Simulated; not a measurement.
# SnPdSc, PBE: a self-consistent calculation at fixed positions

Program: an electronic-structure code (development build), plane waves with its own PAW datasets. The cell is a known structure type with other elements put in, then strained and with its atoms displaced. It was generated, and needn't be a real material.

## Input

Lengths are in Å, energies in eV and positions fractional. Keys for the starting density, mixing and convergence are left out.

```yaml
crystal:
  lattice:
    - [-0.002255, 3.12322, 3.104293]
    - [3.163631, -0.025948, 3.127986]
    - [3.167369, 3.150651, -0.029686]
  atoms:
    - { symbol: Sn, position: [0.982666, 0.997833, 0.011012] }
    - { symbol: Pd, position: [0.74638, 0.779546, 0.7344] }
    - { symbol: Sc, position: [0.503728, 0.483149, 0.499923] }
kpoints:
  mp_grid: { grid: [5, 5, 5], shift: [0.5, 0.0, 0.5] }
magnetization:
  spin_polarized: false
scf:
  occupations: { method: fermi_dirac }
  lower_state_search: "off"
hamiltonian:
  pseudopotentials: { kind: paw }
  xc: pbe
basis:
  ecutwfc: 420
```

## Result

- Free energy: -15135.1723 eV per cell, -5045.0574 eV per atom (its zero depends on the PAW datasets)
- Energy extrapolated to zero smearing: -15135.1302 eV per cell
- Valence electrons: 43
- k-points at the start of the run: 63
- Spin: not polarised

Electrons near each atom are the smooth valence density's integral over a sphere (radii in Å: Sn 1.40, Pd 1.40, Sc 1.40). The spheres may overlap, only waves up to 11 Å⁻¹ are summed, and the values aren't ionic charges.

| Atom | Electrons |
|---|---|
| Sn 1 | 12.43 |
| Pd 2 | 17.57 |
| Sc 3 | 9.60 |

Long-wave Fourier components of the smooth valence density, as its integral over the cell times exp(-iG·r), in electrons:

| h k l | d, Å | Re | Im |
|---|---|---|---|
| 0 0 1 | 3.660 | 0.86 | 12.6 |
| 0 1 0 | 3.654 | 4.73 | 12.4 |
| 1 0 0 | 3.617 | 1.83 | 14.4 |
| 1 1 1 | 3.614 | 1.31 | -13.3 |
| 0 1 1 | 3.167 | 2.96 | 1.29 |
| 1 0 1 | 3.150 | 3.02 | -1.28 |
| 1 1 0 | 3.131 | 3.00 | 3.53 |
| 0 1 -1 | 2.240 | 18.9 | -1.42 |
| 1 1 2 | 2.234 | 19.2 | 0.58 |
| 1 -1 0 | 2.233 | 19.0 | 1.74 |
| 1 0 -1 | 2.228 | 19.1 | 0.30 |
| 1 2 1 | 2.224 | 18.8 | -0.84 |
| 2 1 1 | 2.202 | 18.8 | 0.87 |
| 0 1 2 | 1.911 | 1.07 | -7.79 |

This state isn't known to be the ground state.
